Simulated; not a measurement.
# ZrC, r2SCAN: a self-consistent calculation at fixed positions

Program: an electronic-structure code (development build), plane waves with its own PAW datasets. The cell matches entry 1539492 of the Crystallography Open Database, at 1.037 times its volume per atom.

## Input

Lengths are in Å, energies in eV and positions fractional. Keys for the starting density, mixing and convergence are left out.

```yaml
crystal:
  lattice:
    - [0.0, 2.393558, 2.393558]
    - [2.393558, 0.0, 2.393558]
    - [2.393558, 2.393558, 0.0]
  atoms:
    - { symbol: Zr, position: [0.0, 0.0, 0.0] }
    - { symbol: C, position: [0.5, 0.5, 0.5] }
kpoints:
  mp_grid: { grid: [6, 6, 6], shift: [0.0, 0.0, 0.0] }
magnetization:
  spin_polarized: false
scf:
  occupations: { method: gaussian, width: 0.245 }
  lower_state_search: "off"
hamiltonian:
  pseudopotentials: { kind: paw }
  xc: r2scan
basis:
  ecutwfc: 500
```

## Result

- Free energy: -4448.6655 eV per cell, -2224.3328 eV per atom (its zero depends on the PAW datasets)
- Energy extrapolated to zero smearing: -4448.6598 eV per cell
- Valence electrons: 16
- k-points at the start of the run: 16
- Spin: not polarised

Electrons near each atom are the smooth valence density's integral over a sphere (radii in Å: Zr 1.40, C 1.06). The spheres may overlap, only waves up to 11 Å⁻¹ are summed, and the values aren't ionic charges.

| Atom | Electrons |
|---|---|
| Zr 1 | 10.10 |
| C 2 | 3.79 |

Long-wave Fourier components of the smooth valence density, as its integral over the cell times exp(-iG·r), in electrons:

| h k l | d, Å | Re | Im |
|---|---|---|---|
| 0 0 1 | 2.764 | 3.10 | 0.00 |
| 0 1 0 | 2.764 | 3.10 | 0.00 |
| 1 0 0 | 2.764 | 3.10 | 0.00 |
| 1 1 1 | 2.764 | 3.10 | 0.00 |
| 0 1 1 | 2.394 | 6.12 | 0.00 |
| 1 0 1 | 2.394 | 6.12 | 0.00 |
| 1 1 0 | 2.394 | 6.12 | 0.00 |
| 0 1 -1 | 1.692 | 2.78 | 0.00 |
| 1 0 -1 | 1.692 | 2.78 | 0.00 |
| 1 1 2 | 1.692 | 2.78 | 0.00 |
| 1 2 1 | 1.692 | 2.78 | 0.00 |
| 1 -1 0 | 1.692 | 2.78 | 0.00 |
| 2 1 1 | 1.692 | 2.78 | 0.00 |
| 0 1 2 | 1.443 | 0.93 | 0.00 |

This state isn't known to be the ground state.
